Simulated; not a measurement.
# H4I6O2K2, r2SCAN: a self-consistent calculation at fixed positions

Program: an electronic-structure code (development build), plane waves with its own PAW datasets. The cell is strained, with displaced atoms. It was generated, and needn't be a real material.

## Input

Lengths are in Å, energies in eV and positions fractional. Keys for the starting density, mixing and convergence are left out.

```yaml
crystal:
  lattice:
    - [4.504485, 0.000401, -0.001206]
    - [0.000869, 9.778021, 0.003738]
    - [0.305569, 0.003244, 8.416789]
  atoms:
    - { symbol: H, position: [0.383451, 0.789211, 0.373128] }
    - { symbol: H, position: [0.89187, 0.206467, 0.868891] }
    - { symbol: H, position: [0.367066, 0.651958, 0.340241] }
    - { symbol: H, position: [0.880677, 0.35238, 0.842165] }
    - { symbol: I, position: [0.391235, 0.031623, 0.001882] }
    - { symbol: I, position: [0.882255, 0.969956, 0.499156] }
    - { symbol: O, position: [0.395333, 0.733109, 0.28778] }
    - { symbol: O, position: [0.896939, 0.267068, 0.793139] }
    - { symbol: I, position: [0.927247, 0.454314, 0.404989] }
    - { symbol: I, position: [0.419559, 0.546353, 0.909733] }
    - { symbol: K, position: [0.908895, 0.762839, 0.121004] }
    - { symbol: K, position: [0.39238, 0.240125, 0.622213] }
    - { symbol: I, position: [0.161954, 0.246264, 0.20508] }
    - { symbol: I, position: [0.672353, 0.756527, 0.701259] }
kpoints:
  mp_grid: { grid: [4, 2, 2], shift: [0.0, 0.5, 0.0] }
magnetization:
  spin_polarized: false
scf:
  occupations: { method: fermi_dirac }
  lower_state_search: "off"
hamiltonian:
  pseudopotentials: { kind: paw }
  xc: r2scan
basis:
  ecutwfc: 500
```

## Result

- Free energy: -49461.3469 eV per cell, -3532.9534 eV per atom (its zero depends on the PAW datasets)
- Energy extrapolated to zero smearing: -49461.3469 eV per cell
- Valence electrons: 136
- k-points at the start of the run: 8
- Spin: not polarised

Electrons near each atom are the smooth valence density's integral over a sphere (radii in Å: H 0.66, I 1.40, O 0.95, K 1.40). The spheres may overlap, only waves up to 11 Å⁻¹ are summed, and the values aren't ionic charges.

| Atom | Electrons |
|---|---|
| H 1 | 1.24 |
| H 2 | 1.35 |
| H 3 | 1.21 |
| H 4 | 1.14 |
| I 5 | 15.10 |
| I 6 | 15.10 |
| O 7 | 6.13 |
| O 8 | 6.15 |
| I 9 | 15.11 |
| I 10 | 15.10 |
| K 11 | 7.83 |
| K 12 | 7.83 |
| I 13 | 15.03 |
| I 14 | 15.02 |

Long-wave Fourier components of the smooth valence density, as the integral over the cell of the density times exp(-iG·r), in electrons:

| h k l | d, Å | Re | Im |
|---|---|---|---|
| 0 1 0 | 9.778 | 1.10 | -0.09 |
| 0 0 1 | 8.417 | 0.15 | -0.76 |
| 0 1 1 | 6.381 | -9.65 | -0.69 |
| 0 1 -1 | 6.377 | 9.14 | -1.21 |
| 0 2 0 | 4.889 | -4.92 | 0.36 |
| 1 0 0 | 4.502 | 1.02 | -0.26 |
| 0 2 1 | 4.229 | 4.79 | -20.1 |
| 0 2 -1 | 4.226 | -4.41 | -19.3 |
| 0 0 2 | 4.208 | 5.12 | 3.99 |
| 1 1 0 | 4.089 | -21.5 | -13.5 |
| 1 -1 0 | 4.089 | 20.1 | 16.1 |
| 1 0 1 | 4.030 | -39.8 | -45.5 |
| 1 0 -1 | 3.911 | -6.48 | -2.89 |
| 0 1 2 | 3.867 | 15.9 | -23.3 |

This state isn't known to be the ground state.
